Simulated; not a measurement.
# NaBiCs2Cl6, PBE: a self-consistent calculation at fixed positions

Program: an electronic-structure code (development build), plane waves with its own PAW datasets. The cell is strained, with displaced atoms. It was generated, and needn't be a real material.

## Input

Lengths are in Å, energies in eV and positions fractional. Keys for the starting density, mixing and convergence are left out.

```yaml
crystal:
  lattice:
    - [-0.054689, 5.414861, 5.412699]
    - [5.363289, 0.017031, 5.340979]
    - [5.442538, 5.422391, -0.062218]
  atoms:
    - { symbol: Na, position: [0.950271, 0.026647, 0.020325] }
    - { symbol: Bi, position: [0.526294, 0.503544, 0.462793] }
    - { symbol: Cs, position: [0.23638, 0.229643, 0.25139] }
    - { symbol: Cs, position: [0.73623, 0.763385, 0.720053] }
    - { symbol: Cl, position: [0.815747, 0.240365, 0.19655] }
    - { symbol: Cl, position: [0.239041, 0.746641, 0.260739] }
    - { symbol: Cl, position: [0.258994, 0.708848, 0.815693] }
    - { symbol: Cl, position: [0.720478, 0.269155, 0.754211] }
    - { symbol: Cl, position: [0.248139, 0.28167, 0.708604] }
    - { symbol: Cl, position: [0.793866, 0.725435, 0.251081] }
kpoints:
  mp_grid: { grid: [3, 3, 3], shift: [0.0, 0.5, 0.5] }
magnetization:
  spin_polarized: false
scf:
  occupations: { method: fermi_dirac }
  lower_state_search: "off"
hamiltonian:
  pseudopotentials: { kind: paw }
  xc: pbe
basis:
  ecutwfc: 420
```

## Result

- Free energy: -31716.3962 eV per cell, -3171.6396 eV per atom (its zero depends on the PAW datasets)
- Energy extrapolated to zero smearing: -31716.3962 eV per cell
- Valence electrons: 84
- k-points at the start of the run: 14
- Spin: not polarised

Electrons near each atom are the smooth valence density's integral over a sphere (radii in Å: Na 1.40, Bi 1.40, Cs 1.40, Cl 1.28). The spheres may overlap, only waves up to 11 Å⁻¹ are summed, and the values aren't ionic charges.

| Atom | Electrons |
|---|---|
| Na 1 | 8.59 |
| Bi 2 | 12.53 |
| Cs 3 | 6.68 |
| Cs 4 | 6.68 |
| Cl 5 | 6.26 |
| Cl 6 | 6.21 |
| Cl 7 | 6.17 |
| Cl 8 | 6.22 |
| Cl 9 | 6.19 |
| Cl 10 | 6.23 |

Long-wave Fourier components of the smooth valence density, as the integral over the cell of the density times exp(-iG·r), in electrons:

| h k l | d, Å | Re | Im |
|---|---|---|---|
| 0 0 1 | 6.311 | -2.70 | -4.27 |
| 1 0 0 | 6.299 | -1.36 | 3.58 |
| 1 1 1 | 6.215 | -2.02 | -0.59 |
| 0 1 0 | 6.189 | -7.14 | -1.12 |
| 0 1 1 | 5.429 | 18.6 | -2.48 |
| 1 0 1 | 5.410 | 18.0 | -3.95 |
| 1 1 0 | 5.407 | 18.4 | -0.49 |
| 1 0 -1 | 3.879 | 16.6 | 4.93 |
| 1 1 2 | 3.841 | 16.3 | 6.73 |
| 2 1 1 | 3.828 | 15.4 | 0.51 |
| 1 -1 0 | 3.823 | 15.7 | 3.54 |
| 0 1 -1 | 3.821 | 15.3 | -0.32 |
| 1 2 1 | 3.784 | 15.8 | 0.89 |
| 0 1 2 | 3.297 | -6.25 | -7.03 |

This state isn't known to be the ground state.
